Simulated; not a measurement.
# YBa2Fe3O6, BLYP: a self-consistent calculation at fixed positions

Program: an electronic-structure code (development build), plane waves with its own PAW datasets. The cell is a known structure type with other elements put in, at an estimated volume. It was generated, and needn't be a real material.

## Input

Lengths are in Å, energies in eV and positions fractional. Keys for the starting density, mixing and convergence are left out.

```yaml
crystal:
  lattice:
    - [3.83829498, 0.0, 0.0]
    - [0.0, 3.83829498, 0.0]
    - [0.0, 0.0, 11.77010982]
  atoms:
    - { symbol: "Y", position: [0.5, 0.5, 0.5] }
    - { symbol: Ba, position: [0.5, 0.5, 0.1951] }
    - { symbol: Ba, position: [0.5, 0.5, 0.8049] }
    - { symbol: Fe, position: [0.0, 0.0, 0.0] }
    - { symbol: Fe, position: [0.0, 0.0, 0.3609] }
    - { symbol: Fe, position: [0.0, 0.0, 0.6391] }
    - { symbol: O, position: [0.5, 0.0, 0.3793] }
    - { symbol: O, position: [0.0, 0.5, 0.3793] }
    - { symbol: O, position: [0.5, 0.0, 0.6207] }
    - { symbol: O, position: [0.0, 0.5, 0.6207] }
    - { symbol: O, position: [0.0, 0.0, 0.1521] }
    - { symbol: O, position: [0.0, 0.0, 0.8479] }
kpoints:
  mp_grid: { grid: [5, 5, 2], shift: [0.0, 0.0, 0.5] }
magnetization:
  spin_polarized: false
scf:
  occupations: { method: fermi_dirac, width: 0.021 }
  lower_state_search: "off"
hamiltonian:
  pseudopotentials: { kind: paw }
  xc: blyp
basis:
  ecutwfc: 420
```

## Result

- Free energy: -32685.7371 eV per cell, -2723.8114 eV per atom (its zero depends on the PAW datasets)
- Energy extrapolated to zero smearing: -32685.7163 eV per cell
- Valence electrons: 115
- k-points at the start of the run: 6
- Spin: not polarised

Electrons near each atom are the smooth valence density's integral over a sphere (radii in Å: Y 1.40, Ba 1.40, Fe 1.40, O 0.95). The spheres may overlap, only waves up to 11 Å⁻¹ are summed, and the values aren't ionic charges.

| Atom | Electrons |
|---|---|
| Y 1 | 8.99 |
| Ba 2 | 7.42 |
| Ba 3 | 7.42 |
| Fe 4 | 16.25 |
| Fe 5 | 16.31 |
| Fe 6 | 16.31 |
| O 7 | 5.75 |
| O 8 | 5.75 |
| O 9 | 5.75 |
| O 10 | 5.75 |
| O 11 | 5.66 |
| O 12 | 5.66 |

Long-wave Fourier components of the smooth valence density, as its integral over the cell times exp(-iG·r), in electrons:

| h k l | d, Å | Re | Im |
|---|---|---|---|
| 0 0 1 | 11.770 | -18.9 | 0.00 |
| 0 0 2 | 5.885 | 4.40 | 0.00 |
| 0 0 3 | 3.923 | 23.2 | 0.00 |
| 0 1 0 | 3.838 | 31.9 | 0.00 |
| 1 0 0 | 3.838 | 31.9 | 0.00 |
| 0 1 1 | 3.649 | 5.45 | 0.00 |
| 0 1 -1 | 3.649 | 5.45 | 0.00 |
| 1 0 1 | 3.649 | 5.45 | 0.00 |
| 1 0 -1 | 3.649 | 5.45 | 0.00 |
| 0 1 2 | 3.215 | 4.88 | 0.00 |
| 0 1 -2 | 3.215 | 4.88 | 0.00 |
| 1 0 2 | 3.215 | 4.88 | 0.00 |
| 1 0 -2 | 3.215 | 4.88 | 0.00 |
| 0 0 4 | 2.942 | -27.8 | 0.00 |

This state isn't known to be the ground state.
